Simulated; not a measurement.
# In2Nd2O4, r2SCAN: a self-consistent calculation at fixed positions

Program: an electronic-structure code (development build), plane waves with its own PAW datasets. The cell is a known structure type with other elements put in, at an estimated volume. It was generated, and needn't be a real material.

## Input

Lengths are in Å, energies in eV and positions fractional. Keys for the starting density, mixing and convergence are left out.

```yaml
crystal:
  lattice:
    - [0.0, 4.87503841, 0.0]
    - [4.87503841, 0.0, 0.0]
    - [2.4375192, 2.4375192, -5.20464369]
  atoms:
    - { symbol: In, position: [0.0, 0.0, 0.0] }
    - { symbol: In, position: [0.75, 0.25, 0.5] }
    - { symbol: Nd, position: [0.5, 0.5, 0.0], spin: 3.0 }
    - { symbol: Nd, position: [0.25, 0.75, 0.5], spin: 3.0 }
    - { symbol: O, position: [0.25, 0.25, 0.5] }
    - { symbol: O, position: [0.0, 0.5, 0.0] }
    - { symbol: O, position: [0.5, 0.0, 0.0] }
    - { symbol: O, position: [0.75, 0.75, 0.5] }
kpoints:
  mp_grid: { grid: [4, 4, 4], shift: [0.0, 0.0, 0.5] }
magnetization:
  spin_polarized: true
scf:
  occupations: { method: methfessel_paxton, width: 0.0408 }
hamiltonian:
  pseudopotentials: { kind: paw }
  xc: r2scan
basis:
  ecutwfc: 500
```

## Result

- Free energy: -28194.3858 eV per cell, -3524.2982 eV per atom (its zero depends on the PAW datasets)
- Energy extrapolated to zero smearing: -28194.3860 eV per cell
- Valence electrons: 78
- k-points at the start of the run: 32 (the crystal's symmetry wasn't imposed)
- Spin: collinear
- Total spin moment of the cell: about 7.0 μB

Electrons near each atom are the smooth valence density's integral over a sphere (radii in Å: In 1.40, Nd 1.40, O 0.95). The spheres may overlap, only waves up to 11 Å⁻¹ are summed, and the values aren't ionic charges. The spin moments are the program's own, from other spheres that don't overlap.

| Atom | Electrons | Spin moment, μB |
|---|---|---|
| In 1 | 11.45 | 0.01 |
| In 2 | 11.45 | 0.01 |
| Nd 3 | 11.62 | 3.25 |
| Nd 4 | 11.62 | 3.25 |
| O 5 | 5.65 | -0.03 |
| O 6 | 5.65 | -0.02 |
| O 7 | 5.65 | -0.03 |
| O 8 | 5.65 | -0.02 |

Long-wave Fourier components of the smooth valence density, as its integral over the cell times exp(-iG·r), in electrons:

| h k l | d, Å | Re | Im |
|---|---|---|---|
| 0 1 0 | 4.415 | 0.32 | -0.32 |
| 1 0 0 | 4.415 | 0.33 | 0.31 |
| 0 1 1 | 4.415 | 0.33 | 0.33 |
| 1 0 1 | 4.415 | 0.31 | -0.33 |
| 1 1 0 | 2.874 | 9.54 | 0.01 |
| 1 -1 1 | 2.874 | 9.54 | 0.01 |
| 1 -1 -1 | 2.874 | 9.55 | 0.00 |
| 1 1 2 | 2.874 | 9.55 | 0.00 |
| 0 1 -1 | 2.827 | 1.02 | 1.02 |
| 1 0 -1 | 2.827 | 1.04 | -1.03 |
| 0 1 2 | 2.827 | 1.02 | -1.02 |
| 1 0 2 | 2.827 | 1.03 | 1.04 |
| 0 0 2 | 2.602 | 40.7 | 0.00 |
| 0 2 1 | 2.438 | 37.7 | 0.00 |

This state isn't known to be the ground state. An open f shell has many self-consistent states, and a run often ends in a higher one.
